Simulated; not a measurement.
# Cl8Tl2PdHg2, PBE: a self-consistent calculation at fixed positions

Program: an electronic-structure code (development build), plane waves with its own PAW datasets. The cell is strained, with displaced atoms. It was generated, and needn't be a real material.

## Input

Lengths are in Å, energies in eV and positions fractional. Keys for the starting density, mixing and convergence are left out.

```yaml
crystal:
  lattice:
    - [5.732553, 3.332719, -0.036808]
    - [5.696344, -3.271593, 0.025585]
    - [3.255622, 0.102707, -9.154167]
  atoms:
    - { symbol: Cl, position: [0.937789, 0.918563, 0.683697] }
    - { symbol: Cl, position: [0.084732, 0.077092, 0.30588] }
    - { symbol: Tl, position: [0.396827, 0.409832, 0.824403] }
    - { symbol: Tl, position: [0.589651, 0.590421, 0.177335] }
    - { symbol: Pd, position: [0.993147, 0.996887, 0.011692] }
    - { symbol: Cl, position: [0.357807, 0.32677, 0.506513] }
    - { symbol: Cl, position: [0.65289, 0.637454, 0.516528] }
    - { symbol: Hg, position: [0.13953, 0.128035, 0.609795] }
    - { symbol: Hg, position: [0.864615, 0.880232, 0.399235] }
    - { symbol: Cl, position: [0.900436, 0.371681, 0.871943] }
    - { symbol: Cl, position: [0.618445, 0.096192, 0.139246] }
    - { symbol: Cl, position: [0.122237, 0.612724, 0.121354] }
    - { symbol: Cl, position: [0.383657, 0.911165, 0.85761] }
kpoints:
  mp_grid: { grid: [3, 3, 2], shift: [0.5, 0.5, 0.0] }
magnetization:
  spin_polarized: false
scf:
  occupations: { method: fermi_dirac }
  lower_state_search: "off"
hamiltonian:
  pseudopotentials: { kind: paw }
  xc: pbe
basis:
  ecutwfc: 420
```

## Result

- Free energy: -66132.9464 eV per cell, -5087.1497 eV per atom (its zero depends on the PAW datasets)
- Energy extrapolated to zero smearing: -66132.9461 eV per cell
- Valence electrons: 140
- k-points at the start of the run: 10
- Spin: not polarised

Electrons near each atom are the smooth valence density's integral over a sphere (radii in Å: Cl 1.28, Tl 1.40, Pd 1.40, Hg 1.40). The spheres may overlap, only waves up to 11 Å⁻¹ are summed, and the values aren't ionic charges.

| Atom | Electrons |
|---|---|
| Cl 1 | 6.30 |
| Cl 2 | 6.26 |
| Tl 3 | 11.11 |
| Tl 4 | 11.10 |
| Pd 5 | 17.41 |
| Cl 6 | 6.27 |
| Cl 7 | 6.16 |
| Hg 8 | 18.72 |
| Hg 9 | 18.54 |
| Cl 10 | 6.22 |
| Cl 11 | 6.24 |
| Cl 12 | 6.25 |
| Cl 13 | 6.18 |

Long-wave Fourier components of the smooth valence density, as its integral over the cell times exp(-iG·r), in electrons:

| h k l | d, Å | Re | Im |
|---|---|---|---|
| 0 0 1 | 9.150 | -2.37 | 0.62 |
| 1 0 0 | 5.638 | 24.3 | -1.41 |
| 0 1 0 | 5.619 | 27.3 | -1.51 |
| 1 1 1 | 5.520 | 31.5 | -2.01 |
| 1 1 0 | 5.382 | 19.6 | 0.79 |
| 1 0 1 | 5.274 | 16.4 | -0.74 |
| 0 1 1 | 5.170 | 11.2 | -0.80 |
| 0 0 2 | 4.575 | 11.6 | -4.45 |
| 0 1 -1 | 4.480 | -26.5 | 1.67 |
| 1 0 -1 | 4.435 | -25.7 | -0.13 |
| 1 1 2 | 4.263 | -16.3 | 1.49 |
| 1 1 -1 | 4.079 | 6.48 | 3.58 |
| 1 0 2 | 3.942 | 6.41 | 1.47 |
| 0 1 2 | 3.862 | 7.09 | -0.17 |

This state isn't known to be the ground state.
